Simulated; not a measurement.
# CoFe, r2SCAN +U: a self-consistent calculation at fixed positions

Program: an electronic-structure code (development build), plane waves with its own PAW datasets. The cell is strained, with displaced atoms. It was generated, and needn't be a real material.

## Input

Lengths are in Å, energies in eV and positions fractional. Keys for the starting density, mixing and convergence are left out.

```yaml
crystal:
  lattice:
    - [2.884575, -0.00179, 0.004308]
    - [-0.00179, 2.804296, 0.13764]
    - [0.004308, 0.13764, 2.934549]
  atoms:
    - { symbol: Co, position: [0.976085, 0.10204, 0.925136] }
    - { symbol: Fe, position: [0.56046, 0.55784, 0.425939] }
kpoints:
  mp_grid: { grid: [6, 6, 6], shift: [0.0, 0.5, 0.0] }
magnetization:
  spin_polarized: false
scf:
  occupations: { method: cold, width: 0.0382 }
  lower_state_search: "off"
hamiltonian:
  pseudopotentials: { kind: paw }
  xc: r2scan
  hubbard:
    projectors: all-electron-ortho-atomic
    sites: [{ species: Fe, l: d, u_eff: 2.83 }]
basis:
  ecutwfc: 500
```

## Result

- Free energy: -9612.3575 eV per cell, -4806.1788 eV per atom (its zero depends on the PAW datasets)
- Energy extrapolated to zero smearing: -9612.3575 eV per cell
- Valence electrons: 33
- k-points at the start of the run: 108
- Spin: not polarised

Electrons near each atom are the smooth valence density's integral over a sphere (radii in Å: Co 1.39, Fe 1.40). The spheres may overlap, only waves up to 11 Å⁻¹ are summed, and the values aren't ionic charges.

| Atom | Electrons |
|---|---|
| Co 1 | 16.92 |
| Fe 2 | 15.92 |

Eigenvalues of the Hubbard occupation matrices (for one spin):

- Fe 2 3d: 0.32 0.36 0.90 0.90 0.93

Long-wave Fourier components of the smooth valence density, as the integral over the cell of the density times exp(-iG·r), in electrons:

| h k l | d, Å | Re | Im |
|---|---|---|---|
| 0 0 1 | 2.924 | 1.03 | 0.60 |
| 1 0 0 | 2.885 | 1.85 | 6.03 |
| 0 1 0 | 2.795 | -0.51 | -3.39 |
| 0 1 1 | 2.125 | 18.7 | -0.81 |
| 1 0 1 | 2.057 | 16.5 | 6.43 |
| 1 0 -1 | 2.050 | 14.9 | -9.47 |
| 1 -1 0 | 2.009 | 15.1 | 6.68 |
| 1 1 0 | 2.006 | 14.6 | -10.2 |
| 0 1 -1 | 1.930 | 9.55 | -14.2 |
| 1 1 1 | 1.712 | 1.38 | 1.80 |
| 1 -1 -1 | 1.710 | 1.50 | 5.90 |
| 1 -1 1 | 1.606 | -3.61 | 4.45 |
| 1 1 -1 | 1.602 | 2.04 | -0.14 |
| 0 0 2 | 1.462 | 7.40 | 10.1 |

A later search on this cell and these settings reached a state 3.6 meV per atom lower, so the state above isn't the ground state. Spin polarisation was switched off, and a magnetic state may lie much lower.
